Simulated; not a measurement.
# YSn3, a composed functional: a self-consistent calculation at fixed positions

Program: an electronic-structure code (development build), plane waves with its own PAW datasets. The cell is a known structure type with other elements put in, at an estimated volume. It was generated, and needn't be a real material.

## Input

Lengths are in Å, energies in eV and positions fractional. Keys for the starting density, mixing and convergence are left out.

```yaml
crystal:
  lattice:
    - [4.606129, 0.0, 0.0]
    - [0.0, 4.606129, 0.0]
    - [0.0, 0.0, 4.606129]
  atoms:
    - { symbol: "Y", position: [0.0, 0.0, 0.0] }
    - { symbol: Sn, position: [0.0, 0.5, 0.5] }
    - { symbol: Sn, position: [0.5, 0.0, 0.5] }
    - { symbol: Sn, position: [0.5, 0.5, 0.0] }
kpoints:
  mp_grid: { grid: [4, 4, 4], shift: [0.5, 0.5, 0.5] }
magnetization:
  spin_polarized: false
scf:
  occupations: { method: fermi_dirac }
  lower_state_search: "off"
hamiltonian:
  pseudopotentials: { kind: paw }
  xc:
    exchange: { pbe: { weight: 1.0, kappa: 0.495, mu: 0.1657 } }
    correlation: lda
basis:
  ecutwfc: 420
```

## Result

- Free energy: -21942.1445 eV per cell, -5485.5361 eV per atom (its zero depends on the PAW datasets)
- Energy extrapolated to zero smearing: -21942.0958 eV per cell
- Valence electrons: 53
- k-points at the start of the run: 4
- Spin: not polarised

Electrons near each atom are the smooth valence density's integral over a sphere (radii in Å: Y 1.40, Sn 1.40). The spheres may overlap, only waves up to 11 Å⁻¹ are summed, and the values aren't ionic charges.

| Atom | Electrons |
|---|---|
| Y 1 | 8.94 |
| Sn 2 | 12.34 |
| Sn 3 | 12.34 |
| Sn 4 | 12.34 |

Long-wave Fourier components of the smooth valence density, as its integral over the cell times exp(-iG·r), in electrons:

| h k l | d, Å | Re | Im |
|---|---|---|---|
| 0 0 1 | 4.606 | -3.15 | 0.00 |
| 0 1 0 | 4.606 | -3.15 | 0.00 |
| 1 0 0 | 4.606 | -3.15 | 0.00 |
| 0 1 1 | 3.257 | -3.08 | 0.00 |
| 0 1 -1 | 3.257 | -3.08 | 0.00 |
| 1 0 1 | 3.257 | -3.08 | 0.00 |
| 1 0 -1 | 3.257 | -3.08 | 0.00 |
| 1 1 0 | 3.257 | -3.08 | 0.00 |
| 1 -1 0 | 3.257 | -3.08 | 0.00 |
| 1 1 1 | 2.659 | 26.4 | 0.00 |
| 1 1 -1 | 2.659 | 26.4 | 0.00 |
| 1 -1 1 | 2.659 | 26.4 | 0.00 |
| 1 -1 -1 | 2.659 | 26.4 | 0.00 |
| 0 0 2 | 2.303 | 22.3 | 0.00 |

This state isn't known to be the ground state.
